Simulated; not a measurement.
# Cu4Si4Ce4, a composed functional +U: a self-consistent calculation at fixed positions

Program: an electronic-structure code (development build), plane waves with its own PAW datasets. The cell is strained, with displaced atoms. It was generated, and needn't be a real material.

## Input

Lengths are in Å, energies in eV and positions fractional. Keys for the starting density, mixing and convergence are left out.

```yaml
crystal:
  lattice:
    - [6.345022, 3.662885, -0.108198]
    - [-2.080222, 3.602635, -0.071446]
    - [-0.034644, -0.175535, 7.983637]
  atoms:
    - { symbol: Cu, position: [0.188307, 0.494754, 0.765426] }
    - { symbol: Cu, position: [0.680721, 0.983291, 0.756918] }
    - { symbol: Cu, position: [0.306613, 0.015592, 0.289672] }
    - { symbol: Cu, position: [0.83011, 0.498244, 0.247086] }
    - { symbol: Si, position: [0.182665, 0.463302, 0.237295] }
    - { symbol: Si, position: [0.665455, 0.016311, 0.267257] }
    - { symbol: Si, position: [0.317827, 0.051363, 0.771891] }
    - { symbol: Si, position: [0.811471, 0.454526, 0.72266] }
    - { symbol: Ce, position: [0.9719, 0.969621, 0.97761] }
    - { symbol: Ce, position: [0.525409, 0.484679, 0.980589] }
    - { symbol: Ce, position: [0.960638, 0.06271, 0.48675] }
    - { symbol: Ce, position: [0.466859, 0.528876, 0.493905] }
kpoints:
  mp_grid: { grid: [3, 4, 3], shift: [0.0, 0.0, 0.0] }
magnetization:
  spin_polarized: false
scf:
  occupations: { method: fermi_dirac }
hamiltonian:
  pseudopotentials: { kind: paw }
  xc: { exchange: rpw86, correlation: pbe }
  hubbard:
    projectors: all-electron-ortho-atomic
    sites:
      - { species: Ce, l: f, u_eff: 4.99 }
      - { species: Cu, l: d, u_eff: 5.7 }
basis:
  ecutwfc: 420
```

## Result

- Free energy: -55731.2876 eV per cell, -4644.2740 eV per atom (its zero depends on the PAW datasets)
- Energy extrapolated to zero smearing: -55730.9906 eV per cell
- Valence electrons: 140
- k-points at the start of the run: 19
- Spin: not polarised

Electrons near each atom are the smooth valence density's integral over a sphere (radii in Å: Cu 1.40, Si 1.40, Ce 1.40). The spheres may overlap, only waves up to 11 Å⁻¹ are summed, and the values aren't ionic charges.

| Atom | Electrons |
|---|---|
| Cu 1 | 18.89 |
| Cu 2 | 18.96 |
| Cu 3 | 18.89 |
| Cu 4 | 18.78 |
| Si 5 | 3.58 |
| Si 6 | 3.47 |
| Si 7 | 3.66 |
| Si 8 | 3.64 |
| Ce 9 | 9.27 |
| Ce 10 | 9.28 |
| Ce 11 | 9.34 |
| Ce 12 | 9.27 |

Eigenvalues of the Hubbard occupation matrices (for one spin):

- Cu 1 3d: 0.97 0.97 0.98 0.98 0.99
- Cu 2 3d: 0.97 0.97 0.98 0.98 0.98
- Cu 3 3d: 0.97 0.97 0.98 0.98 0.99
- Cu 4 3d: 0.97 0.97 0.98 0.98 0.98
- Ce 9 4f: 0.01 0.01 0.01 0.01 0.01 0.01 0.39
- Ce 10 4f: 0.01 0.01 0.01 0.01 0.01 0.01 0.36
- Ce 11 4f: 0.01 0.01 0.01 0.01 0.01 0.02 0.34
- Ce 12 4f: 0.01 0.01 0.01 0.01 0.01 0.01 0.36

Long-wave Fourier components of the smooth valence density, as its integral over the cell times exp(-iG·r), in electrons:

| h k l | d, Å | Re | Im |
|---|---|---|---|
| 0 0 1 | 7.978 | -1.96 | 1.85 |
| 1 0 0 | 7.324 | 1.07 | 2.17 |
| 1 0 -1 | 5.476 | 2.67 | 8.06 |
| 1 0 1 | 5.317 | 1.15 | 1.30 |
| 0 1 0 | 4.158 | -0.62 | -3.52 |
| 0 0 2 | 3.989 | -44.4 | 16.9 |
| 0 1 -1 | 3.740 | -2.00 | 1.92 |
| 2 0 0 | 3.662 | -24.3 | 5.81 |
| 0 1 1 | 3.637 | -7.06 | 2.49 |
| 1 -1 0 | 3.617 | -3.06 | 5.01 |
| 1 1 0 | 3.615 | -8.78 | 0.86 |
| 1 0 -2 | 3.547 | -10.8 | 3.82 |
| 1 0 2 | 3.460 | 6.78 | -0.95 |
| 2 0 -1 | 3.366 | -39.0 | -7.46 |

This state isn't known to be the ground state.
